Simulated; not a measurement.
# Hg2Cl7BrPdRb2, PBEsol: a self-consistent calculation at fixed positions

Program: an electronic-structure code (development build), plane waves with its own PAW datasets. The cell is a crystal's, with a point defect. It was generated, and needn't be a real material.

## Input

Lengths are in Å, energies in eV and positions fractional. Keys for the starting density, mixing and convergence are left out.

```yaml
crystal:
  lattice:
    - [5.859133, 3.49388, 0.019734]
    - [5.690239, -3.21032, 0.187811]
    - [3.219116, 0.310992, -9.479676]
  atoms:
    - { symbol: Hg, position: [0.125368, 0.142492, 0.604208] }
    - { symbol: Hg, position: [0.879975, 0.849308, 0.393919] }
    - { symbol: Cl, position: [0.917709, 0.926214, 0.689345] }
    - { symbol: Cl, position: [0.063598, 0.087656, 0.302461] }
    - { symbol: Cl, position: [0.885787, 0.374545, 0.869393] }
    - { symbol: Cl, position: [0.63114, 0.12167, 0.124525] }
    - { symbol: Cl, position: [0.12433, 0.61653, 0.131234] }
    - { symbol: Br, position: [0.344262, 0.899944, 0.871137] }
    - { symbol: Pd, position: [0.017766, 0.999264, 0.996089] }
    - { symbol: Rb, position: [0.369982, 0.368259, 0.823913] }
    - { symbol: Rb, position: [0.652733, 0.602762, 0.18133] }
    - { symbol: Cl, position: [0.34502, 0.344432, 0.505864] }
    - { symbol: Cl, position: [0.693188, 0.637112, 0.496835] }
kpoints:
  mp_grid: { grid: [3, 3, 2], shift: [0.5, 0.0, 0.0] }
magnetization:
  spin_polarized: false
scf:
  occupations: { method: fermi_dirac }
  lower_state_search: "off"
hamiltonian:
  pseudopotentials: { kind: paw }
  xc: pbesol
total_charge: -2
basis:
  ecutwfc: 420
```

## Result

- Free energy: -50837.6340 eV per cell, -3910.5872 eV per atom (its zero depends on the PAW datasets)
- Energy extrapolated to zero smearing: -50837.5409 eV per cell
- Valence electrons: 134
- k-points at the start of the run: 10
- Spin: not polarised

Electrons near each atom are the smooth valence density's integral over a sphere (radii in Å: Hg 1.40, Cl 1.28, Br 1.40, Pd 1.40, Rb 1.40). The spheres may overlap, only waves up to 11 Å⁻¹ are summed, and the values aren't ionic charges.

| Atom | Electrons |
|---|---|
| Hg 1 | 18.71 |
| Hg 2 | 18.75 |
| Cl 3 | 6.26 |
| Cl 4 | 6.26 |
| Cl 5 | 6.29 |
| Cl 6 | 6.27 |
| Cl 7 | 6.26 |
| Br 8 | 6.64 |
| Pd 9 | 17.83 |
| Rb 10 | 7.49 |
| Rb 11 | 7.47 |
| Cl 12 | 6.27 |
| Cl 13 | 6.33 |

Long-wave Fourier components of the smooth valence density, as its integral over the cell times exp(-iG·r), in electrons:

| h k l | d, Å | Re | Im |
|---|---|---|---|
| 0 0 1 | 9.527 | -5.29 | 0.16 |
| 1 0 0 | 5.799 | 38.5 | -0.92 |
| 0 1 0 | 5.638 | 29.8 | -2.27 |
| 1 1 1 | 5.545 | 36.9 | -1.38 |
| 1 1 0 | 5.499 | 11.8 | -0.94 |
| 1 0 1 | 5.472 | 15.1 | -2.70 |
| 0 1 1 | 5.112 | 18.8 | 0.90 |
| 0 0 2 | 4.763 | 16.7 | 0.02 |
| 0 1 -1 | 4.628 | -20.3 | -2.92 |
| 1 0 -1 | 4.559 | -23.0 | -1.98 |
| 1 1 2 | 4.303 | -8.13 | -0.75 |
| 1 1 -1 | 4.239 | 4.24 | -1.46 |
| 1 0 2 | 4.114 | 1.58 | -0.48 |
| 0 1 2 | 3.860 | -2.21 | 0.32 |

This state isn't known to be the ground state.
